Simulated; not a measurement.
# B2La5N6, RPBE: a self-consistent calculation at fixed positions

Program: an electronic-structure code (development build), plane waves with its own PAW datasets. The cell matches entry 1510744 of the Crystallography Open Database, at 0.988 times its volume per atom.

## Input

Lengths are in Å, energies in eV and positions fractional. Keys for the starting density, mixing and convergence are left out.

```yaml
crystal:
  lattice:
    - [0.0, 3.670836, 0.0]
    - [6.272634, -1.835418, 0.0]
    - [2.501992, 0.0, -8.705399]
  atoms:
    - { symbol: B, position: [0.9446, 0.8892, 0.5852] }
    - { symbol: B, position: [0.0554, 0.1108, 0.4148] }
    - { symbol: La, position: [0.37571, 0.75142, 0.3762] }
    - { symbol: La, position: [0.62429, 0.24858, 0.6238] }
    - { symbol: La, position: [0.31041, 0.62082, 0.81454] }
    - { symbol: La, position: [0.68959, 0.37918, 0.18546] }
    - { symbol: "N", position: [0.0262, 0.0524, 0.26] }
    - { symbol: "N", position: [0.9738, 0.9476, 0.74] }
    - { symbol: "N", position: [0.3442, 0.6884, 0.0783] }
    - { symbol: "N", position: [0.6558, 0.3116, 0.9217] }
    - { symbol: La, position: [0.0, 0.0, 0.0] }
    - { symbol: "N", position: [0.1725, 0.345, 0.4135] }
    - { symbol: "N", position: [0.8275, 0.655, 0.5865] }
kpoints:
  mp_grid: { grid: [5, 3, 2], shift: [0.0, 0.0, 0.0] }
magnetization:
  spin_polarized: false
scf:
  occupations: { method: cold, width: 0.0169 }
  lower_state_search: "off"
hamiltonian:
  pseudopotentials: { kind: paw }
  xc: rpbe
basis:
  ecutwfc: 420
```

## Result

- Free energy: -33942.4592 eV per cell, -2610.9584 eV per atom (its zero depends on the PAW datasets)
- Energy extrapolated to zero smearing: -33942.4590 eV per cell
- Valence electrons: 91
- k-points at the start of the run: 16
- Spin: not polarised

Electrons near each atom are the smooth valence density's integral over a sphere (radii in Å: B 1.15, La 1.40, N 1.02). The spheres may overlap, only waves up to 11 Å⁻¹ are summed, and the values aren't ionic charges.

| Atom | Electrons |
|---|---|
| B 1 | 3.88 |
| B 2 | 3.88 |
| La 3 | 8.31 |
| La 4 | 8.31 |
| La 5 | 8.29 |
| La 6 | 8.29 |
| N 7 | 4.98 |
| N 8 | 4.98 |
| N 9 | 4.73 |
| N 10 | 4.73 |
| La 11 | 8.33 |
| N 12 | 5.05 |
| N 13 | 5.05 |

Long-wave Fourier components of the smooth valence density, as the integral over the cell of the density times exp(-iG·r), in electrons:

| h k l | d, Å | Re | Im |
|---|---|---|---|
| 0 0 1 | 8.705 | -1.44 | 0.00 |
| 0 1 0 | 6.029 | 0.26 | 0.00 |
| 0 1 1 | 5.756 | -2.35 | 0.00 |
| 0 1 -1 | 4.418 | 3.81 | 0.00 |
| 0 0 2 | 4.353 | 0.20 | 0.00 |
| 0 1 2 | 4.109 | -1.35 | 0.00 |
| 1 0 0 | 3.512 | 4.14 | 0.00 |
| 1 -1 0 | 3.512 | 4.14 | 0.00 |
| 1 0 1 | 3.352 | -6.44 | 0.00 |
| 1 -1 -1 | 3.352 | -6.44 | 0.00 |
| 1 0 -1 | 3.169 | 3.15 | 0.00 |
| 1 -1 1 | 3.169 | 3.15 | 0.00 |
| 0 1 -2 | 3.141 | -0.09 | 0.00 |
| 0 2 1 | 3.128 | 10.9 | 0.00 |

This state isn't known to be the ground state.
